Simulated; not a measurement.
# Zn2S2, PBEsol: a self-consistent calculation at fixed positions

Program: an electronic-structure code (development build), plane waves with its own PAW datasets. The cell is disordered. It was generated, and needn't be a real material.

## Input

Lengths are in Å, energies in eV and positions fractional. Keys for the starting density, mixing and convergence are left out.

```yaml
crystal:
  lattice:
    - [5.077317, -0.507311, -0.078516]
    - [0.956755, 3.99087, -0.239266]
    - [0.120449, -0.182698, 3.889515]
  atoms:
    - { symbol: Zn, position: [0.357927, 0.708478, 0.917395] }
    - { symbol: Zn, position: [0.825415, 0.023996, 0.870092] }
    - { symbol: S, position: [0.948927, 0.45483, 0.411196] }
    - { symbol: S, position: [0.453361, 0.206147, 0.398039] }
kpoints:
  mp_grid: { grid: [4, 5, 5], shift: [0.5, 0.5, 0.5] }
magnetization:
  spin_polarized: false
scf:
  occupations: { method: fermi_dirac }
  lower_state_search: "off"
hamiltonian:
  pseudopotentials: { kind: paw }
  xc: pbesol
basis:
  ecutwfc: 420
```

## Result

- Free energy: -8330.5618 eV per cell, -2082.6405 eV per atom (its zero depends on the PAW datasets)
- Energy extrapolated to zero smearing: -8330.5239 eV per cell
- Valence electrons: 36
- k-points at the start of the run: 50
- Spin: not polarised

Electrons near each atom are the smooth valence density's integral over a sphere (radii in Å: Zn 1.40, S 1.32). The spheres may overlap, only waves up to 11 Å⁻¹ are summed, and the values aren't ionic charges.

| Atom | Electrons |
|---|---|
| Zn 1 | 10.83 |
| Zn 2 | 10.88 |
| S 3 | 5.01 |
| S 4 | 5.05 |

Long-wave Fourier components of the smooth valence density, as its integral over the cell times exp(-iG·r), in electrons:

| h k l | d, Å | Re | Im |
|---|---|---|---|
| 1 0 0 | 5.053 | -1.76 | 1.26 |
| 0 1 0 | 4.052 | 4.43 | 3.17 |
| 0 0 1 | 3.875 | 8.68 | 7.48 |
| 1 1 0 | 3.400 | 9.16 | 4.43 |
| 1 0 1 | 3.126 | -4.33 | -0.30 |
| 1 0 -1 | 3.026 | 0.17 | -1.04 |
| 1 -1 0 | 2.967 | -4.75 | 12.0 |
| 0 1 -1 | 2.952 | 10.1 | 2.82 |
| 0 1 1 | 2.670 | 0.39 | 13.1 |
| 1 1 -1 | 2.637 | 14.1 | -7.07 |
| 2 0 0 | 2.526 | -3.00 | 15.7 |
| 1 1 1 | 2.481 | 8.22 | 9.04 |
| 1 -1 1 | 2.469 | -10.0 | 11.8 |
| 2 1 0 | 2.291 | -9.33 | 1.05 |

This state isn't known to be the ground state.
